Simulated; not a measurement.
# Se6P2Hg2, HSE06: a self-consistent calculation at fixed positions

Program: an electronic-structure code (development build), plane waves with its own PAW datasets. The cell is a known structure type with other elements put in, then strained and with its atoms displaced. It was generated, and needn't be a real material.

## Input

Lengths are in Å, energies in eV and positions fractional. Keys for the starting density, mixing and convergence are left out.

```yaml
crystal:
  lattice:
    - [6.614618, -0.040357, -0.079252]
    - [-3.262425, 5.893485, -0.034851]
    - [-2.109587, -2.17831, 6.975925]
  atoms:
    - { symbol: Se, position: [0.079259, 0.339455, 0.193005] }
    - { symbol: Se, position: [0.927724, 0.671188, 0.815934] }
    - { symbol: Se, position: [0.301309, 0.26369, 0.7436] }
    - { symbol: Se, position: [0.715344, 0.744774, 0.264518] }
    - { symbol: Se, position: [0.512118, 0.149504, 0.28193] }
    - { symbol: Se, position: [0.494354, 0.861005, 0.721991] }
    - { symbol: P, position: [0.445865, 0.434151, 0.325407] }
    - { symbol: P, position: [0.538585, 0.558967, 0.666927] }
    - { symbol: Hg, position: [0.874736, 0.251276, 0.66314] }
    - { symbol: Hg, position: [0.117319, 0.756238, 0.338301] }
kpoints:
  mp_grid: { grid: [2, 2, 2], shift: [0, 0, 0] }
magnetization:
  spin_polarized: false
scf:
  occupations: { method: fermi_dirac }
hamiltonian:
  pseudopotentials: { kind: paw }
  xc: hse06
basis:
  ecutwfc: 420
```

## Result

The hybrid ran on the mesh above. Its free energy and density were then corrected to a 4×3×3 mesh, by adding the change that a PBE run showed between the two meshes.

- Free energy: -61970.2464 eV per cell, -6197.0246 eV per atom (its zero depends on the PAW datasets)
- Valence electrons: 146
- k-points at the start of the run: 8
- Spin: not polarised

Electrons near each atom are the smooth valence density's integral over a sphere (radii in Å: Se 1.40, P 1.39, Hg 1.40). The spheres may overlap, only waves up to 11 Å⁻¹ are summed, and the values aren't ionic charges.

| Atom | Electrons |
|---|---|
| Se 1 | 15.20 |
| Se 2 | 15.07 |
| Se 3 | 15.12 |
| Se 4 | 15.10 |
| Se 5 | 15.06 |
| Se 6 | 15.03 |
| P 7 | 5.19 |
| P 8 | 5.09 |
| Hg 9 | 18.46 |
| Hg 10 | 18.50 |

Long-wave Fourier components of the smooth valence density, as the integral over the cell of the density times exp(-iG·r), in electrons:

| h k l | d, Å | Re | Im |
|---|---|---|---|
| 0 0 1 | 6.922 | -19.1 | -0.17 |
| 1 -1 0 | 5.724 | -8.57 | -1.92 |
| 0 1 0 | 5.579 | -4.66 | -0.19 |
| 1 0 -1 | 5.360 | 10.6 | 1.13 |
| 1 0 0 | 5.288 | 7.38 | 0.71 |
| 0 1 -1 | 5.213 | -16.0 | 0.11 |
| 1 -1 -1 | 4.675 | 19.7 | 1.26 |
| 1 -1 1 | 4.188 | -0.22 | -1.11 |
| 0 1 1 | 3.802 | 3.37 | 0.55 |
| 1 0 -2 | 3.637 | -0.92 | -1.06 |
| 1 0 1 | 3.570 | 0.52 | -2.36 |
| 0 1 -2 | 3.466 | 32.2 | 0.46 |
| 0 0 2 | 3.461 | -76.8 | 2.66 |
| 1 1 -1 | 3.369 | -33.5 | -0.30 |

This state isn't known to be the ground state.
